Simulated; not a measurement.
# SnCs2Cl6Na, PBE: a self-consistent calculation at fixed positions

Program: an electronic-structure code (development build), plane waves with its own PAW datasets. The cell is a known structure type with other elements put in, then strained and with its atoms displaced. It was generated, and needn't be a real material.

## Input

Lengths are in Å, energies in eV and positions fractional. Keys for the starting density, mixing and convergence are left out.

```yaml
crystal:
  lattice:
    - [0.178706, 5.355767, 5.196069]
    - [5.312868, 0.184247, 5.190528]
    - [5.263496, 5.300854, 0.233618]
  atoms:
    - { symbol: Sn, position: [0.514932, 0.494083, 0.510137] }
    - { symbol: Cs, position: [0.256306, 0.254739, 0.237918] }
    - { symbol: Cs, position: [0.738635, 0.743232, 0.761678] }
    - { symbol: Cl, position: [0.754826, 0.27138, 0.247015] }
    - { symbol: Cl, position: [0.281498, 0.736792, 0.261021] }
    - { symbol: Cl, position: [0.25669, 0.760974, 0.733474] }
    - { symbol: Cl, position: [0.750816, 0.25088, 0.744019] }
    - { symbol: Cl, position: [0.278751, 0.249094, 0.732232] }
    - { symbol: Cl, position: [0.726957, 0.72728, 0.279947] }
    - { symbol: Na, position: [0.009634, 0.998262, 0.997048] }
kpoints:
  mp_grid: { grid: [3, 3, 3], shift: [0.5, 0.0, 0.5] }
magnetization:
  spin_polarized: false
scf:
  occupations: { method: gaussian, width: 0.0568 }
  lower_state_search: "off"
hamiltonian:
  pseudopotentials: { kind: paw }
  xc: pbe
basis:
  ecutwfc: 420
```

## Result

- Free energy: -25343.5000 eV per cell, -2534.3500 eV per atom (its zero depends on the PAW datasets)
- Energy extrapolated to zero smearing: -25343.4920 eV per cell
- Valence electrons: 83
- k-points at the start of the run: 14
- Spin: not polarised

Electrons near each atom are the smooth valence density's integral over a sphere (radii in Å: Sn 1.40, Cs 1.40, Cl 1.28, Na 1.40). The spheres may overlap, only waves up to 11 Å⁻¹ are summed, and the values aren't ionic charges.

| Atom | Electrons |
|---|---|
| Sn 1 | 12.43 |
| Cs 2 | 6.69 |
| Cs 3 | 6.69 |
| Cl 4 | 6.26 |
| Cl 5 | 6.26 |
| Cl 6 | 6.26 |
| Cl 7 | 6.27 |
| Cl 8 | 6.27 |
| Cl 9 | 6.35 |
| Na 10 | 8.35 |

Long-wave Fourier components of the smooth valence density, as its integral over the cell times exp(-iG·r), in electrons:

| h k l | d, Å | Re | Im |
|---|---|---|---|
| 1 1 1 | 6.199 | -6.53 | 1.24 |
| 1 0 0 | 5.920 | -7.47 | 0.67 |
| 0 1 0 | 5.914 | -5.82 | -0.40 |
| 0 0 1 | 5.833 | -5.52 | 0.96 |
| 1 0 1 | 5.231 | 18.3 | -1.32 |
| 0 1 1 | 5.194 | 18.3 | 0.97 |
| 1 1 0 | 5.069 | 18.5 | -4.13 |
| 1 1 2 | 3.729 | 16.0 | -0.79 |
| 2 1 1 | 3.726 | 16.3 | -1.75 |
| 1 2 1 | 3.709 | 16.2 | -0.26 |
| 1 -1 0 | 3.643 | 15.8 | -1.82 |
| 0 1 -1 | 3.560 | 15.7 | -1.93 |
| 1 0 -1 | 3.551 | 15.9 | -0.79 |
| 2 1 2 | 3.218 | -1.02 | 1.54 |

This state isn't known to be the ground state.
